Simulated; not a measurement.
# H8Ru2Ir4, PBEsol: a self-consistent calculation at fixed positions

Program: an electronic-structure code (development build), plane waves with its own PAW datasets. The cell is a known structure type with other elements put in, at an estimated volume. It was generated, and needn't be a real material.

## Input

Lengths are in Å, energies in eV and positions fractional. Keys for the starting density, mixing and convergence are left out.

```yaml
crystal:
  lattice:
    - [3.458156, 4.152169, 0.0]
    - [3.458156, -4.152169, 0.0]
    - [0.0, 0.0, -4.762344]
  atoms:
    - { symbol: H, position: [0.277, 0.723, 0.515] }
    - { symbol: H, position: [0.723, 0.277, 0.015] }
    - { symbol: H, position: [0.723, 0.277, 0.485] }
    - { symbol: H, position: [0.277, 0.723, 0.985] }
    - { symbol: Ru, position: [0.135, 0.865, 0.75] }
    - { symbol: Ru, position: [0.865, 0.135, 0.25] }
    - { symbol: H, position: [0.8779, 0.6541, 0.75] }
    - { symbol: H, position: [0.1221, 0.3459, 0.25] }
    - { symbol: H, position: [0.6541, 0.8779, 0.25] }
    - { symbol: H, position: [0.3459, 0.1221, 0.75] }
    - { symbol: Ir, position: [0.649, 0.931, 0.75] }
    - { symbol: Ir, position: [0.351, 0.069, 0.25] }
    - { symbol: Ir, position: [0.931, 0.649, 0.25] }
    - { symbol: Ir, position: [0.069, 0.351, 0.75] }
kpoints:
  mp_grid: { grid: [4, 4, 4], shift: [0.0, 0.0, 0.0] }
magnetization:
  spin_polarized: false
scf:
  occupations: { method: tetrahedron }
  lower_state_search: "off"
hamiltonian:
  pseudopotentials: { kind: paw }
  xc: pbesol
basis:
  ecutwfc: 420
```

## Result

- Free energy: -58946.4163 eV per cell, -4210.4583 eV per atom (its zero depends on the PAW datasets)
- Valence electrons: 108
- k-points at the start of the run: 21
- Spin: not polarised

Electrons near each atom are the smooth valence density's integral over a sphere (radii in Å: H 0.66, Ru 1.40, Ir 1.40). The spheres may overlap, only waves up to 11 Å⁻¹ are summed, and the values aren't ionic charges.

| Atom | Electrons |
|---|---|
| H 1 | 0.65 |
| H 2 | 0.65 |
| H 3 | 0.65 |
| H 4 | 0.65 |
| Ru 5 | 15.81 |
| Ru 6 | 15.81 |
| H 7 | 0.67 |
| H 8 | 0.67 |
| H 9 | 0.67 |
| H 10 | 0.67 |
| Ir 11 | 15.76 |
| Ir 12 | 15.76 |
| Ir 13 | 15.76 |
| Ir 14 | 15.76 |

Long-wave Fourier components of the smooth valence density, as its integral over the cell times exp(-iG·r), in electrons:

| h k l | d, Å | Re | Im |
|---|---|---|---|
| 0 1 0 | 5.314 | 26.3 | 0.00 |
| 1 0 0 | 5.314 | 26.3 | 0.00 |
| 1 -1 0 | 4.152 | -15.5 | 0.00 |
| 0 1 1 | 3.547 | -8.09 | 0.00 |
| 0 1 -1 | 3.547 | 8.09 | 0.00 |
| 1 0 1 | 3.547 | 8.09 | 0.00 |
| 1 0 -1 | 3.547 | -8.09 | 0.00 |
| 1 1 0 | 3.458 | -17.5 | 0.00 |
| 1 -1 1 | 3.130 | -18.2 | 0.00 |
| 1 -1 -1 | 3.130 | 18.2 | 0.00 |
| 0 2 0 | 2.657 | 1.40 | 0.00 |
| 2 0 0 | 2.657 | 1.40 | 0.00 |
| 1 -2 0 | 2.570 | -20.2 | 0.00 |
| 2 -1 0 | 2.570 | -20.2 | 0.00 |

This state isn't known to be the ground state.
